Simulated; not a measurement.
# Pd2LaAl3, a composed functional: a self-consistent calculation at fixed positions

Program: an electronic-structure code (development build), plane waves with its own PAW datasets. The cell is strained, with displaced atoms. It was generated, and needn't be a real material.

## Input

Lengths are in Å, energies in eV and positions fractional. Keys for the starting density, mixing and convergence are left out.

```yaml
crystal:
  lattice:
    - [5.536186, 0.001479, -0.011978]
    - [-2.766812, 4.97176, -0.060529]
    - [-0.009192, -0.058939, 4.227389]
  atoms:
    - { symbol: Pd, position: [0.315555, 0.661701, 0.013269] }
    - { symbol: Pd, position: [0.645174, 0.325543, 0.989382] }
    - { symbol: La, position: [0.982496, 0.98767, 0.984593] }
    - { symbol: Al, position: [0.503983, 0.988727, 0.484992] }
    - { symbol: Al, position: [0.492729, 0.491763, 0.519537] }
    - { symbol: Al, position: [0.009974, 0.519739, 0.470406] }
kpoints:
  mp_grid: { grid: [3, 2, 3], shift: [0, 0, 0] }
magnetization:
  spin_polarized: false
scf:
  occupations: { method: fermi_dirac, width: 0.0122 }
hamiltonian:
  pseudopotentials: { kind: paw }
  xc:
    exchange: pbe
    correlation: pbe
    exx: { coeff: 0.436, omega: 0.208 }
basis:
  ecutwfc: 420
```

## Result

The hybrid ran on the mesh above. Its free energy and density were then corrected to a 4×4×4 mesh, by adding the change that a PBE run showed between the two meshes.

- Free energy: -21832.6238 eV per cell, -3638.7706 eV per atom (its zero depends on the PAW datasets)
- Valence electrons: 56
- k-points at the start of the run: 10
- Spin: not polarised

Electrons near each atom are the smooth valence density's integral over a sphere (radii in Å: Pd 1.40, La 1.40, Al 1.40). The spheres may overlap, only waves up to 11 Å⁻¹ are summed, and the values aren't ionic charges.

| Atom | Electrons |
|---|---|
| Pd 1 | 17.53 |
| Pd 2 | 17.47 |
| La 3 | 8.09 |
| Al 4 | 2.13 |
| Al 5 | 2.15 |
| Al 6 | 2.17 |

Long-wave Fourier components of the smooth valence density, as the integral over the cell of the density times exp(-iG·r), in electrons:

| h k l | d, Å | Re | Im |
|---|---|---|---|
| 0 1 0 | 4.971 | -9.50 | 0.21 |
| 1 0 0 | 4.838 | -9.95 | -1.25 |
| 1 -1 0 | 4.836 | -9.59 | -0.98 |
| 0 0 1 | 4.226 | 31.1 | 0.15 |
| 0 1 -1 | 3.264 | -8.77 | -0.86 |
| 1 0 -1 | 3.210 | -5.79 | -1.20 |
| 1 -1 1 | 3.197 | -5.63 | 0.00 |
| 0 1 1 | 3.177 | -5.54 | 0.29 |
| 1 -1 -1 | 3.167 | -8.81 | -1.84 |
| 1 0 1 | 3.156 | -9.14 | -0.83 |
| 1 1 0 | 2.844 | 25.2 | 4.40 |
| 1 -2 0 | 2.843 | 25.5 | 0.98 |
| 2 -1 0 | 2.768 | 24.3 | 4.95 |
| 0 2 0 | 2.486 | -7.14 | -0.39 |

This state isn't known to be the ground state.
